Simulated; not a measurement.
# Nb4S4C2, PBE: a self-consistent calculation at fixed positions

Program: an electronic-structure code (development build), plane waves with its own PAW datasets. The cell is disordered. It was generated, and needn't be a real material.

## Input

Lengths are in Å, energies in eV and positions fractional. Keys for the starting density, mixing and convergence are left out.

```yaml
crystal:
  lattice:
    - [5.798254, -0.935381, 0.409236]
    - [-0.115757, 5.616663, 0.695964]
    - [0.155962, 1.172928, 5.612408]
  atoms:
    - { symbol: Nb, position: [0.565167, 0.344956, 0.557241] }
    - { symbol: Nb, position: [0.887493, 0.168018, 0.215038] }
    - { symbol: Nb, position: [0.687584, 0.800551, 0.744835] }
    - { symbol: Nb, position: [0.259496, 0.89084, 0.465693] }
    - { symbol: S, position: [0.49527, 0.330874, 0.090123] }
    - { symbol: S, position: [0.217099, 0.437059, 0.828025] }
    - { symbol: S, position: [0.092136, 0.990303, 0.88314] }
    - { symbol: S, position: [0.944993, 0.647668, 0.24639] }
    - { symbol: C, position: [0.271829, 0.534671, 0.219309] }
    - { symbol: C, position: [0.510406, 0.965589, 0.059009] }
kpoints:
  mp_grid: { grid: [3, 4, 4], shift: [0.0, 0.5, 0.0] }
magnetization:
  spin_polarized: false
scf:
  occupations: { method: fermi_dirac, width: 0.1158 }
  lower_state_search: "off"
hamiltonian:
  pseudopotentials: { kind: paw }
  xc: pbe
basis:
  ecutwfc: 420
```

## Result

- Free energy: -22309.4055 eV per cell, -2230.9406 eV per atom (its zero depends on the PAW datasets)
- Energy extrapolated to zero smearing: -22309.2178 eV per cell
- Valence electrons: 84
- k-points at the start of the run: 24
- Spin: not polarised

Electrons near each atom are the smooth valence density's integral over a sphere (radii in Å: Nb 1.40, S 1.32, C 1.06). The spheres may overlap, only waves up to 11 Å⁻¹ are summed, and the values aren't ionic charges.

| Atom | Electrons |
|---|---|
| Nb 1 | 11.05 |
| Nb 2 | 11.08 |
| Nb 3 | 11.04 |
| Nb 4 | 11.05 |
| S 5 | 5.51 |
| S 6 | 5.39 |
| S 7 | 5.33 |
| S 8 | 5.37 |
| C 9 | 3.30 |
| C 10 | 3.32 |

Long-wave Fourier components of the smooth valence density, as its integral over the cell times exp(-iG·r), in electrons:

| h k l | d, Å | Re | Im |
|---|---|---|---|
| 1 0 0 | 5.757 | -5.59 | 1.40 |
| 0 0 1 | 5.386 | -4.66 | -2.73 |
| 0 1 0 | 5.249 | 5.96 | -1.50 |
| 0 1 1 | 4.622 | -9.05 | -3.54 |
| 1 -1 0 | 4.335 | 2.23 | -2.39 |
| 1 0 1 | 4.205 | 4.06 | -7.57 |
| 1 -1 -1 | 3.732 | 4.24 | 0.59 |
| 1 0 -1 | 3.708 | 8.51 | 11.6 |
| 1 1 0 | 3.542 | 8.85 | 2.33 |
| 1 1 1 | 3.489 | -9.21 | -7.21 |
| 0 1 -1 | 3.249 | 7.91 | -1.94 |
| 1 -1 1 | 3.108 | 4.58 | 22.8 |
| 2 0 0 | 2.878 | -2.44 | -3.38 |
| 0 1 2 | 2.814 | -4.86 | 0.34 |

This state isn't known to be the ground state.
